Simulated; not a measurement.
# F8Na2Au2, a composed functional: a self-consistent calculation at fixed positions

Program: an electronic-structure code (development build), plane waves with its own PAW datasets. The cell is strained, with displaced atoms. It was generated, and needn't be a real material.

## Input

Lengths are in Å, energies in eV and positions fractional. Keys for the starting density, mixing and convergence are left out.

```yaml
crystal:
  lattice:
    - [-0.019902, 5.614578, 0.012384]
    - [5.769298, -0.019902, 0.053734]
    - [2.824728, 2.785821, -5.119586]
  atoms:
    - { symbol: F, position: [0.816354, 0.331818, 0.725551] }
    - { symbol: F, position: [0.331183, 0.50172, 0.71455] }
    - { symbol: F, position: [0.454102, 0.959939, 0.737085] }
    - { symbol: F, position: [0.953225, 0.79413, 0.767061] }
    - { symbol: F, position: [0.694984, 0.538555, 0.24632] }
    - { symbol: F, position: [0.189619, 0.731517, 0.253082] }
    - { symbol: F, position: [0.064166, 0.208014, 0.253844] }
    - { symbol: F, position: [0.520547, 0.041997, 0.279608] }
    - { symbol: Na, position: [0.212188, 0.258227, 0.507439] }
    - { symbol: Na, position: [0.759418, 0.760915, 0.503087] }
    - { symbol: Au, position: [0.478477, 0.984792, 0.012479] }
    - { symbol: Au, position: [0.955966, 0.500493, 0.00416] }
kpoints:
  mp_grid: { grid: [4, 4, 4], shift: [0.5, 0.5, 0.0] }
magnetization:
  spin_polarized: false
scf:
  occupations: { method: cold, width: 0.0278 }
  lower_state_search: "off"
hamiltonian:
  pseudopotentials: { kind: paw }
  xc: { exchange: r2scan, correlation: pbe }
basis:
  ecutwfc: 500
```

## Result

- Free energy: -35775.7666 eV per cell, -2981.3139 eV per atom (its zero depends on the PAW datasets)
- Energy extrapolated to zero smearing: -35775.7666 eV per cell
- Valence electrons: 112
- k-points at the start of the run: 32
- Spin: not polarised

Electrons near each atom are the smooth valence density's integral over a sphere (radii in Å: F 0.96, Na 1.40, Au 1.40). The spheres may overlap, only waves up to 11 Å⁻¹ are summed, and the values aren't ionic charges.

| Atom | Electrons |
|---|---|
| F 1 | 6.70 |
| F 2 | 6.70 |
| F 3 | 6.75 |
| F 4 | 6.89 |
| F 5 | 6.90 |
| F 6 | 6.88 |
| F 7 | 6.72 |
| F 8 | 6.72 |
| Na 9 | 8.30 |
| Na 10 | 8.28 |
| Au 11 | 18.35 |
| Au 12 | 18.78 |

Long-wave Fourier components of the smooth valence density, as the integral over the cell of the density times exp(-iG·r), in electrons:

| h k l | d, Å | Re | Im |
|---|---|---|---|
| 0 0 1 | 5.152 | 11.9 | -1.19 |
| 0 1 0 | 5.075 | -0.71 | 3.68 |
| 0 1 1 | 4.993 | -1.90 | 0.06 |
| 1 0 0 | 4.939 | 0.98 | 0.96 |
| 1 0 1 | 4.921 | -2.13 | 3.23 |
| 1 -1 0 | 4.038 | -24.0 | -5.43 |
| 1 1 1 | 4.009 | -23.0 | -3.81 |
| 1 -1 1 | 3.194 | -36.9 | -6.96 |
| 1 1 0 | 3.190 | -36.1 | -9.72 |
| 1 -1 -1 | 3.163 | -32.6 | -7.85 |
| 1 1 2 | 3.139 | -39.6 | -2.47 |
| 0 1 -1 | 2.976 | 1.64 | 5.22 |
| 1 0 -1 | 2.936 | 1.29 | 1.81 |
| 0 1 2 | 2.927 | -1.51 | 2.76 |

This state isn't known to be the ground state.
